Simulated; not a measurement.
# Sn4Co4, PBEsol: a self-consistent calculation at fixed positions

Program: an electronic-structure code (development build), plane waves with its own PAW datasets. The cell is a known structure type with other elements put in, at an estimated volume. It was generated, and needn't be a real material.

## Input

Lengths are in Å, energies in eV and positions fractional. Keys for the starting density, mixing and convergence are left out.

```yaml
crystal:
  lattice:
    - [5.148327, 0.0, 0.0]
    - [0.0, 5.148327, 0.0]
    - [0.0, 0.0, 5.148327]
  atoms:
    - { symbol: Sn, position: [0.842, 0.842, 0.842] }
    - { symbol: Sn, position: [0.658, 0.158, 0.342] }
    - { symbol: Sn, position: [0.342, 0.658, 0.158] }
    - { symbol: Sn, position: [0.158, 0.342, 0.658] }
    - { symbol: Co, position: [0.135, 0.135, 0.135] }
    - { symbol: Co, position: [0.365, 0.865, 0.635] }
    - { symbol: Co, position: [0.635, 0.365, 0.865] }
    - { symbol: Co, position: [0.865, 0.635, 0.365] }
kpoints:
  mp_grid: { grid: [4, 4, 4], shift: [0.0, 0.0, 0.0] }
magnetization:
  spin_polarized: false
scf:
  occupations: { method: gaussian, width: 0.0161 }
  lower_state_search: "off"
hamiltonian:
  pseudopotentials: { kind: paw }
  xc: pbesol
basis:
  ecutwfc: 420
```

## Result

- Free energy: -44170.2845 eV per cell, -5521.2856 eV per atom (its zero depends on the PAW datasets)
- Energy extrapolated to zero smearing: -44170.2841 eV per cell
- Valence electrons: 124
- k-points at the start of the run: 11
- Spin: not polarised

Electrons near each atom are the smooth valence density's integral over a sphere (radii in Å: Sn 1.40, Co 1.39). The spheres may overlap, only waves up to 11 Å⁻¹ are summed, and the values aren't ionic charges.

| Atom | Electrons |
|---|---|
| Sn 1 | 12.38 |
| Sn 2 | 12.38 |
| Sn 3 | 12.38 |
| Sn 4 | 12.38 |
| Co 5 | 16.57 |
| Co 6 | 16.57 |
| Co 7 | 16.57 |
| Co 8 | 16.57 |

Long-wave Fourier components of the smooth valence density, as its integral over the cell times exp(-iG·r), in electrons:

| h k l | d, Å | Re | Im |
|---|---|---|---|
| 0 1 1 | 3.640 | 0.00 | -10.1 |
| 0 1 -1 | 3.640 | 0.00 | -10.1 |
| 1 0 1 | 3.640 | 0.00 | -10.1 |
| 1 0 -1 | 3.640 | 0.00 | 10.1 |
| 1 1 0 | 3.640 | 0.00 | -10.1 |
| 1 -1 0 | 3.640 | 0.00 | -10.1 |
| 1 1 1 | 2.972 | 19.8 | 2.19 |
| 1 1 -1 | 2.972 | 19.8 | -2.19 |
| 1 -1 1 | 2.972 | 19.8 | -2.19 |
| 1 -1 -1 | 2.972 | 19.8 | 2.19 |
| 0 0 2 | 2.574 | -17.0 | 0.00 |
| 0 2 0 | 2.574 | -17.0 | 0.00 |
| 2 0 0 | 2.574 | -17.0 | 0.00 |
| 0 1 2 | 2.302 | 0.00 | -15.6 |

This state isn't known to be the ground state.
